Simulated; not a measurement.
# K4Na2F12Mo2, PBE: a self-consistent calculation at fixed positions

Program: an electronic-structure code (development build), plane waves with its own PAW datasets. The cell is a slab in vacuum. It was generated, and needn't be a real material.

## Input

Lengths are in Å, energies in eV and positions fractional. Keys for the starting density, mixing and convergence are left out.

```yaml
crystal:
  lattice:
    - [6.008547, 0.0, 0.0]
    - [2.866226, -5.208831, 0.0]
    - [0.0, 0.0, 20.498515]
  atoms:
    - { symbol: K, position: [0.327448, 0.276294, 0.013251] }
    - { symbol: K, position: [0.624808, 0.556186, 0.2717] }
    - { symbol: K, position: [0.964284, 0.953116, 0.158887] }
    - { symbol: K, position: [0.315976, 0.245242, 0.390703] }
    - { symbol: Na, position: [0.68468, 0.60057, 0.083446] }
    - { symbol: Na, position: [0.948099, 0.966381, 0.341514] }
    - { symbol: F, position: [0.814405, 0.283095, 0.039784] }
    - { symbol: F, position: [0.112809, 0.600371, 0.258323] }
    - { symbol: F, position: [0.44507, 0.440512, 0.150926] }
    - { symbol: F, position: [0.777355, 0.748817, 0.392749] }
    - { symbol: F, position: [0.451661, 0.995109, 0.153027] }
    - { symbol: F, position: [0.802005, 0.26906, 0.402056] }
    - { symbol: F, position: [0.812992, 0.779633, 0.022198] }
    - { symbol: F, position: [0.151977, 0.098126, 0.26782] }
    - { symbol: F, position: [0.291222, 0.777885, 0.040387] }
    - { symbol: F, position: [0.605092, 0.082477, 0.284291] }
    - { symbol: F, position: [0.951391, 0.410629, 0.164163] }
    - { symbol: F, position: [0.334817, 0.731591, 0.399278] }
    - { symbol: Mo, position: [0.274136, 0.278336, 0.218294] }
    - { symbol: Mo, position: [0.596868, 0.602922, 0.460155] }
kpoints:
  mp_grid: { grid: [4, 4, 1], shift: [0.5, 0.5, 0.0] }
magnetization:
  spin_polarized: false
scf:
  occupations: { method: fermi_dirac }
  lower_state_search: "off"
hamiltonian:
  pseudopotentials: { kind: paw }
  xc: pbe
basis:
  ecutwfc: 420
```

## Result

- Free energy: -28741.8415 eV per cell, -1437.0921 eV per atom (its zero depends on the PAW datasets)
- Energy extrapolated to zero smearing: -28741.3719 eV per cell
- Valence electrons: 166
- k-points at the start of the run: 8
- Spin: not polarised

Electrons near each atom are the smooth valence density's integral over a sphere (radii in Å: K 1.40, Na 1.40, F 0.96, Mo 1.40). The spheres may overlap, only waves up to 11 Å⁻¹ are summed, and the values aren't ionic charges.

| Atom | Electrons |
|---|---|
| K 1 | 7.77 |
| K 2 | 7.81 |
| K 3 | 7.81 |
| K 4 | 7.82 |
| Na 5 | 8.92 |
| Na 6 | 8.58 |
| F 7 | 6.61 |
| F 8 | 6.76 |
| F 9 | 6.64 |
| F 10 | 6.67 |
| F 11 | 6.67 |
| F 12 | 6.70 |
| F 13 | 6.57 |
| F 14 | 6.78 |
| F 15 | 6.55 |
| F 16 | 6.69 |
| F 17 | 6.70 |
| F 18 | 6.76 |
| Mo 19 | 13.10 |
| Mo 20 | 12.66 |

Long-wave Fourier components of the smooth valence density, as the integral over the cell of the density times exp(-iG·r), in electrons:

| h k l | d, Å | Re | Im |
|---|---|---|---|
| 0 0 1 | 20.498 | 10.8 | -106 |
| 0 0 2 | 10.249 | -4.03 | 0.28 |
| 0 0 3 | 6.833 | 10.1 | -27.6 |
| 1 0 0 | 5.264 | -10.0 | 4.60 |
| 0 1 0 | 5.209 | -10.0 | -2.93 |
| 1 1 0 | 5.145 | -2.90 | -10.8 |
| 0 0 4 | 5.125 | 4.90 | 6.99 |
| 1 0 1 | 5.099 | 1.28 | -4.66 |
| 1 0 -1 | 5.099 | 8.80 | -6.85 |
| 0 1 1 | 5.048 | -9.06 | -5.59 |
| 0 1 -1 | 5.048 | 8.49 | -7.96 |
| 1 1 1 | 4.990 | -10.4 | 9.92 |
| 1 1 -1 | 4.990 | -7.80 | 0.82 |
| 1 0 2 | 4.683 | -17.3 | 18.9 |

This state isn't known to be the ground state.
